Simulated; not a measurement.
# PtMn, a composed functional: a self-consistent calculation at fixed positions

Program: an electronic-structure code (development build), plane waves with its own PAW datasets. The cell matches entry 1523307 of the Crystallography Open Database, at 1.039 times its volume per atom.

## Input

Lengths are in Å, energies in eV and positions fractional. Keys for the starting density, mixing and convergence are left out.

```yaml
crystal:
  lattice:
    - [2.866359, 0.0, 0.0]
    - [0.0, 2.866359, 0.0]
    - [0.0, 0.0, 3.707022]
  atoms:
    - { symbol: Pt, position: [0.5, 0.5, 0.5] }
    - { symbol: Mn, position: [0.0, 0.0, 0.0] }
kpoints:
  mp_grid: { grid: [4, 4, 3], shift: [0, 0, 0] }
magnetization:
  spin_polarized: false
scf:
  occupations: { method: fermi_dirac }
hamiltonian:
  pseudopotentials: { kind: paw }
  xc:
    exchange: pbe
    correlation: pbe
    exx: { coeff: 0.337, omega: 0.228 }
basis:
  ecutwfc: 420
```

## Result

The hybrid ran on the mesh above. Its free energy and density were then corrected to a 6×6×5 mesh, by adding the change that a PBE run showed between the two meshes.

- Free energy: -16420.8916 eV per cell, -8210.4458 eV per atom (its zero depends on the PAW datasets)
- Valence electrons: 33
- k-points at the start of the run: 12
- Spin: not polarised

Electrons near each atom are the smooth valence density's integral over a sphere (radii in Å: Pt 1.40, Mn 1.40). The spheres may overlap, only waves up to 11 Å⁻¹ are summed, and the values aren't ionic charges.

| Atom | Electrons |
|---|---|
| Pt 1 | 17.03 |
| Mn 2 | 14.30 |

Long-wave Fourier components of the smooth valence density, as its integral over the cell times exp(-iG·r), in electrons:

| h k l | d, Å | Re | Im |
|---|---|---|---|
| 0 0 1 | 3.707 | -1.19 | 0.00 |
| 0 1 0 | 2.866 | -0.35 | 0.00 |
| 1 0 0 | 2.866 | -0.35 | 0.00 |
| 0 1 1 | 2.268 | 16.1 | 0.00 |
| 0 1 -1 | 2.268 | 16.1 | 0.00 |
| 1 0 1 | 2.268 | 16.1 | 0.00 |
| 1 0 -1 | 2.268 | 16.1 | 0.00 |
| 1 1 0 | 2.027 | 14.1 | 0.00 |
| 1 -1 0 | 2.027 | 14.1 | 0.00 |
| 0 0 2 | 1.853 | 12.3 | 0.00 |
| 1 1 1 | 1.778 | 1.48 | 0.00 |
| 1 1 -1 | 1.778 | 1.48 | 0.00 |
| 1 -1 1 | 1.778 | 1.48 | 0.00 |
| 1 -1 -1 | 1.778 | 1.48 | 0.00 |

A later search on this cell and these settings reached a state 121 meV per atom lower, so the state above isn't the ground state.
